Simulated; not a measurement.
# POC2H6, r2SCAN: a self-consistent calculation at fixed positions

Program: an electronic-structure code (development build), plane waves with its own PAW datasets. The system is an isolated atom, molecule or cluster in a periodic box.

## Input

Lengths are in Å, energies in eV and positions fractional. Keys for the starting density, mixing and convergence are left out.

```yaml
crystal:
  lattice:
    - [12.285193, 0.0, 0.0]
    - [0.0, 11.781202, 0.0]
    - [0.0, 0.0, 12.297774]
  atoms:
    - { symbol: P, position: [0.454200259, 0.377070594, 0.640187849], spin: 1.0 }
    - { symbol: O, position: [0.477510689, 0.434535507, 0.518563089] }
    - { symbol: C, position: [0.557091312, 0.519750322, 0.529942606] }
    - { symbol: C, position: [0.577859848, 0.575334485, 0.423181022] }
    - { symbol: H, position: [0.345470056, 0.354535884, 0.628192633] }
    - { symbol: H, position: [0.631103228, 0.481599931, 0.558355358] }
    - { symbol: H, position: [0.53422489, 0.585668248, 0.587791152] }
    - { symbol: H, position: [0.517036264, 0.645464116, 0.409170688] }
    - { symbol: H, position: [0.654529944, 0.615794311, 0.420638857] }
    - { symbol: H, position: [0.571219911, 0.51413121, 0.359812151] }
kpoints:
  mp_grid: { grid: [1, 1, 1], shift: [0.0, 0.0, 0.0] }
magnetization:
  spin_polarized: true
scf:
  occupations: { method: fermi_dirac }
hamiltonian:
  pseudopotentials: { kind: paw }
  xc: r2scan
basis:
  ecutwfc: 500
```

## Result

- Free energy: -1925.5830 eV per cell, -192.5583 eV per atom (its zero depends on the PAW datasets)
- Energy extrapolated to zero smearing: -1925.5830 eV per cell
- Valence electrons: 25
- k-points at the start of the run: 1
- Spin: collinear
- Total spin moment of the cell: about 1.0 μB

Electrons near each atom are the smooth valence density's integral over a sphere (radii in Å: P 1.39, O 0.95, C 1.06, H 0.66). The spheres may overlap, only waves up to 11 Å⁻¹ are summed, and the values aren't ionic charges. The spin moments are the program's own, from other spheres that don't overlap.

| Atom | Electrons | Spin moment, μB |
|---|---|---|
| P 1 | 5.21 | 0.07 |
| O 2 | 5.94 | 0.08 |
| C 3 | 4.91 | 0.00 |
| C 4 | 4.73 | 0.00 |
| H 5 | 0.80 | -0.01 |
| H 6 | 0.92 | 0.00 |
| H 7 | 0.90 | 0.00 |
| H 8 | 0.84 | 0.00 |
| H 9 | 0.92 | 0.00 |
| H 10 | 0.91 | 0.00 |

Long-wave Fourier components of the smooth valence density, as its integral over the cell times exp(-iG·r), in electrons:

| h k l | d, Å | Re | Im |
|---|---|---|---|
| 0 0 1 | 12.298 | -20.7 | 3.04 |
| 1 0 0 | 12.285 | -22.0 | 2.42 |
| 0 1 0 | 11.781 | -20.7 | -2.33 |
| 1 0 1 | 8.691 | 20.8 | -5.22 |
| 1 0 -1 | 8.691 | 15.8 | 0.22 |
| 0 1 1 | 8.507 | 21.9 | -0.66 |
| 0 1 -1 | 8.507 | 13.0 | 3.27 |
| 1 1 0 | 8.503 | 14.8 | -0.41 |
| 1 -1 0 | 8.503 | 21.6 | -4.81 |
| 1 1 1 | 6.994 | -18.3 | 2.56 |
| 1 1 -1 | 6.994 | -7.37 | -0.18 |
| 1 -1 1 | 6.994 | -16.2 | 6.07 |
| 1 -1 -1 | 6.994 | -20.0 | 1.60 |
| 0 0 2 | 6.149 | 11.6 | -3.21 |

This state isn't known to be the ground state.
